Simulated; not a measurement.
# Ho2Ni10, PBE: a self-consistent calculation at fixed positions

Program: an electronic-structure code (development build), plane waves with its own PAW datasets. The cell matches entry 1538720 of the Crystallography Open Database, at 1.011 times its volume per atom.

## Input

Lengths are in Å, energies in eV and positions fractional. Keys for the starting density, mixing and convergence are left out.

```yaml
crystal:
  lattice:
    - [4.89814451, 0.0, 3.97472382]
    - [-2.44907226, 4.24191359, 0.0]
    - [4.89814451, 0.0, -3.97472382]
  atoms:
    - { symbol: Ho, position: [0.0, 0.0, 0.0], spin: 4.0 }
    - { symbol: Ho, position: [0.5, 0.0, 0.5], spin: -4.0 }
    - { symbol: Ni, position: [0.16665, 0.6667, 0.16665], spin: 2.0 }
    - { symbol: Ni, position: [0.66665, 0.6667, 0.66665], spin: -2.0 }
    - { symbol: Ni, position: [0.3333, 0.3333, 0.3333], spin: 2.0 }
    - { symbol: Ni, position: [0.8333, 0.3333, 0.8333], spin: -2.0 }
    - { symbol: Ni, position: [0.0, 0.0, 0.5], spin: 2.0 }
    - { symbol: Ni, position: [0.5, 0.0, 0.0], spin: -2.0 }
    - { symbol: Ni, position: [0.0, 0.5, 0.5], spin: 2.0 }
    - { symbol: Ni, position: [0.5, 0.5, 0.0], spin: -2.0 }
    - { symbol: Ni, position: [0.25, 0.5, 0.75], spin: 2.0 }
    - { symbol: Ni, position: [0.75, 0.5, 0.25], spin: -2.0 }
kpoints:
  mp_grid: { grid: [3, 4, 3], shift: [0.5, 0.5, 0.5] }
magnetization:
  spin_polarized: true
scf:
  occupations: { method: fermi_dirac }
hamiltonian:
  pseudopotentials: { kind: paw }
  xc: pbe
basis:
  ecutwfc: 420
```

## Result

- Free energy: -81039.3614 eV per cell, -6753.2801 eV per atom (its zero depends on the PAW datasets)
- Energy extrapolated to zero smearing: -81039.0996 eV per cell
- Valence electrons: 222
- k-points at the start of the run: 18
- Spin: collinear

Electrons near each atom are the smooth valence density's integral over a sphere (radii in Å: Ho 1.40, Ni 1.38). The spheres may overlap, only waves up to 11 Å⁻¹ are summed, and the values aren't ionic charges. The spin moments are the program's own, from other spheres that don't overlap.

| Atom | Electrons | Spin moment, μB |
|---|---|---|
| Ho 1 | 18.91 | -3.72 |
| Ho 2 | 18.91 | -3.71 |
| Ni 3 | 17.88 | -0.27 |
| Ni 4 | 17.88 | -0.28 |
| Ni 5 | 17.88 | -0.27 |
| Ni 6 | 17.88 | -0.27 |
| Ni 7 | 17.89 | -0.33 |
| Ni 8 | 17.89 | -0.32 |
| Ni 9 | 17.89 | -0.33 |
| Ni 10 | 17.89 | -0.33 |
| Ni 11 | 17.89 | -0.33 |
| Ni 12 | 17.89 | -0.33 |

Long-wave Fourier components of the smooth valence density, as its integral over the cell times exp(-iG·r), in electrons:

| h k l | d, Å | Re | Im |
|---|---|---|---|
| 1 -1 1 | 4.242 | -29.4 | -0.01 |
| 1 0 1 | 4.242 | -29.4 | -0.01 |
| 0 1 0 | 4.242 | -29.4 | 0.00 |
| 1 0 -1 | 3.975 | 1.44 | 0.00 |
| 0 1 -2 | 2.900 | 26.3 | 0.01 |
| 2 -1 0 | 2.900 | 26.3 | -0.01 |
| 0 0 2 | 2.900 | 26.3 | -0.01 |
| 2 0 0 | 2.900 | 26.3 | -0.01 |
| 1 1 -1 | 2.900 | 26.3 | 0.00 |
| 1 -1 -1 | 2.900 | 26.3 | 0.00 |
| 2 -1 2 | 2.449 | 47.0 | 0.03 |
| 1 -2 1 | 2.449 | 47.0 | 0.02 |
| 1 1 1 | 2.449 | 47.1 | 0.02 |
| 2 -2 2 | 2.121 | 63.6 | -0.01 |

This state isn't known to be the ground state. An open f shell has many self-consistent states, and a run often ends in a higher one.
